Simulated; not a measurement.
# TiO3Eu, r2SCAN: a self-consistent calculation at fixed positions

Program: an electronic-structure code (development build), plane waves with its own PAW datasets. The cell is a slab in vacuum. It was generated, and needn't be a real material.

## Input

Lengths are in Å, energies in eV and positions fractional. Keys for the starting density, mixing and convergence are left out.

```yaml
crystal:
  lattice:
    - [4.007516, 0.0, 0.0]
    - [0.011669, 3.946694, 0.0]
    - [0.0, 0.0, 19.04409856]
  atoms:
    - { symbol: Ti, position: [0.499751, 0.517391, 0.44665154] }
    - { symbol: O, position: [0.469294, 0.512839, 0.54664697] }
    - { symbol: O, position: [0.961103, 0.535377, 0.44673562] }
    - { symbol: O, position: [0.500217, 0.011319, 0.44633249] }
    - { symbol: Eu, position: [0.002551, 0.032836, 0.55366751] }
kpoints:
  mp_grid: { grid: [5, 5, 1], shift: [0.0, 0.0, 0.0] }
magnetization:
  spin_polarized: false
scf:
  occupations: { method: fermi_dirac, width: 0.0253 }
  lower_state_search: standard
hamiltonian:
  pseudopotentials: { kind: paw }
  xc: r2scan
efield:
  axis: 3
  dipole_correction: true
basis:
  ecutwfc: 500
```

## Result

- Free energy: -12988.7741 eV per cell, -2597.7548 eV per atom (its zero depends on the PAW datasets)
- Energy extrapolated to zero smearing: -12988.7563 eV per cell
- Valence electrons: 47
- k-points at the start of the run: 13
- Spin: not polarised

Electrons near each atom are the smooth valence density's integral over a sphere (radii in Å: Ti 1.40, O 0.95, Eu 1.40). The spheres may overlap, only waves up to 11 Å⁻¹ are summed, and the values aren't ionic charges.

| Atom | Electrons |
|---|---|
| Ti 1 | 11.66 |
| O 2 | 5.64 |
| O 3 | 5.69 |
| O 4 | 5.69 |
| Eu 5 | 14.60 |

Long-wave Fourier components of the smooth valence density, as its integral over the cell times exp(-iG·r), in electrons:

| h k l | d, Å | Re | Im |
|---|---|---|---|
| 0 0 1 | 19.044 | -43.9 | -0.60 |
| 0 0 2 | 9.522 | 35.3 | 1.29 |
| 0 0 3 | 6.348 | -23.1 | -1.86 |
| 0 0 4 | 4.761 | 9.75 | 2.10 |
| 1 0 0 | 4.008 | -1.96 | 0.10 |
| 0 1 0 | 3.947 | -1.95 | -0.28 |
| 1 0 1 | 3.922 | 2.73 | 5.00 |
| 1 0 -1 | 3.922 | 1.15 | -5.16 |
| 0 1 1 | 3.865 | 3.14 | 5.04 |
| 0 1 -1 | 3.865 | 0.74 | -4.53 |
| 0 0 5 | 3.809 | 2.72 | -1.94 |
| 1 0 2 | 3.694 | -3.31 | -9.25 |
| 1 0 -2 | 3.694 | -0.40 | 9.28 |
| 0 1 2 | 3.646 | -4.09 | -8.92 |

This state isn't known to be the ground state.
